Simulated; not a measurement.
# CH4, LC-ωPBE: a self-consistent calculation at fixed positions

Program: an electronic-structure code (development build), plane waves with its own PAW datasets. The system is an isolated atom, molecule or cluster in a periodic box.

## Input

Lengths are in Å, energies in eV and positions fractional. Keys for the starting density, mixing and convergence are left out.

```yaml
crystal:
  lattice:
    - [11.701669, 0.0, 0.0]
    - [0.0, 11.560054, 0.0]
    - [0.0, 0.0, 11.713706]
  atoms:
    - { symbol: C, position: [0.488080127, 0.522275784, 0.515753464] }
    - { symbol: H, position: [0.482938334, 0.555556643, 0.42797839] }
    - { symbol: H, position: [0.428418605, 0.566333084, 0.57202161] }
    - { symbol: H, position: [0.571581395, 0.524551564, 0.545199291] }
    - { symbol: H, position: [0.45605216, 0.433666916, 0.508146962] }
kpoints:
  mp_grid: { grid: [1, 1, 1], shift: [0, 0, 0] }
magnetization:
  spin_polarized: false
scf:
  occupations: { method: fermi_dirac }
hamiltonian:
  pseudopotentials: { kind: paw }
  xc: lc_wpbe
basis:
  ecutwfc: 420
```

## Result

- Free energy: -316.8642 eV per cell, -63.3728 eV per atom (its zero depends on the PAW datasets)
- Valence electrons: 8
- k-points at the start of the run: 1
- Spin: not polarised

Electrons near each atom are the smooth valence density's integral over a sphere (radii in Å: C 1.06, H 0.66). The spheres may overlap, only waves up to 11 Å⁻¹ are summed, and the values aren't ionic charges.

| Atom | Electrons |
|---|---|
| C 1 | 4.66 |
| H 2 | 0.86 |
| H 3 | 0.88 |
| H 4 | 0.94 |
| H 5 | 0.87 |

Long-wave Fourier components of the smooth valence density, as its integral over the cell times exp(-iG·r), in electrons:

| h k l | d, Å | Re | Im |
|---|---|---|---|
| 0 0 1 | 11.714 | -7.50 | 0.70 |
| 1 0 0 | 11.702 | -7.52 | -0.65 |
| 0 1 0 | 11.560 | -7.47 | 1.02 |
| 1 0 1 | 8.279 | 7.12 | -0.02 |
| 1 0 -1 | 8.279 | 6.99 | 1.22 |
| 0 1 1 | 8.228 | 6.92 | -1.58 |
| 0 1 -1 | 8.228 | 7.11 | -0.26 |
| 1 1 0 | 8.224 | 7.10 | -0.37 |
| 1 -1 0 | 8.224 | 6.95 | 1.53 |
| 1 1 1 | 6.731 | -6.63 | 0.94 |
| 1 1 -1 | 6.731 | -6.69 | -0.29 |
| 1 -1 1 | 6.731 | -6.67 | -0.83 |
| 1 -1 -1 | 6.731 | -6.42 | -1.94 |
| 0 0 2 | 5.857 | 6.20 | -1.25 |

This state isn't known to be the ground state.
